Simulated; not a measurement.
# EuP2Mn2, PBE: a self-consistent calculation at fixed positions

Program: an electronic-structure code (development build), plane waves with its own PAW datasets. The cell is strained, with displaced atoms. It was generated, and needn't be a real material.

## Input

Lengths are in Å, energies in eV and positions fractional. Keys for the starting density, mixing and convergence are left out.

```yaml
crystal:
  lattice:
    - [2.088277, 3.637732, 0.000784]
    - [-2.104057, 3.646843, 0.005412]
    - [-0.007858, 0.006074, 7.122417]
  atoms:
    - { symbol: Eu, position: [0.033395, 0.984817, 0.010582] }
    - { symbol: P, position: [0.396462, 0.297192, 0.270582] }
    - { symbol: P, position: [0.654304, 0.716717, 0.749598] }
    - { symbol: Mn, position: [0.351264, 0.247173, 0.636556] }
    - { symbol: Mn, position: [0.702034, 0.718103, 0.330574] }
kpoints:
  mp_grid: { grid: [5, 5, 3], shift: [0.5, 0.0, 0.5] }
magnetization:
  spin_polarized: true
scf:
  occupations: { method: methfessel_paxton, width: 0.0991 }
hamiltonian:
  pseudopotentials: { kind: paw }
  xc: pbe
basis:
  ecutwfc: 420
```

## Result

- Free energy: -18077.3499 eV per cell, -3615.4700 eV per atom (its zero depends on the PAW datasets)
- Energy extrapolated to zero smearing: -18077.3501 eV per cell
- Valence electrons: 57
- k-points at the start of the run: 38
- Spin: collinear
- Total spin moment of the cell: about 7.0 μB

Electrons near each atom are the smooth valence density's integral over a sphere (radii in Å: Eu 1.40, P 1.39, Mn 1.40). The spheres may overlap, only waves up to 11 Å⁻¹ are summed, and the values aren't ionic charges. The spin moments are the program's own, from other spheres that don't overlap.

| Atom | Electrons | Spin moment, μB |
|---|---|---|
| Eu 1 | 14.79 | 6.63 |
| P 2 | 4.75 | -0.01 |
| P 3 | 4.71 | -0.03 |
| Mn 4 | 14.26 | 3.35 |
| Mn 5 | 14.29 | -3.31 |

Long-wave Fourier components of the smooth valence density, as its integral over the cell times exp(-iG·r), in electrons:

| h k l | d, Å | Re | Im |
|---|---|---|---|
| 0 0 1 | 7.122 | -1.37 | -2.61 |
| 1 1 0 | 3.642 | -10.9 | 0.39 |
| 0 1 0 | 3.640 | 8.02 | 0.97 |
| 1 0 0 | 3.627 | -2.73 | -0.02 |
| 0 0 2 | 3.561 | -1.58 | -2.47 |
| 0 1 1 | 3.245 | 24.6 | 4.71 |
| 1 1 1 | 3.245 | 14.9 | -2.81 |
| 1 1 -1 | 3.241 | 26.5 | -3.23 |
| 0 1 -1 | 3.238 | -2.19 | 1.64 |
| 1 0 -1 | 3.233 | 3.58 | 0.98 |
| 1 0 1 | 3.231 | 28.5 | -3.55 |
| 0 1 2 | 2.549 | -6.83 | -5.68 |
| 1 1 2 | 2.549 | 23.5 | -0.17 |
| 1 1 -2 | 2.544 | 6.09 | 1.03 |

This state isn't known to be the ground state.
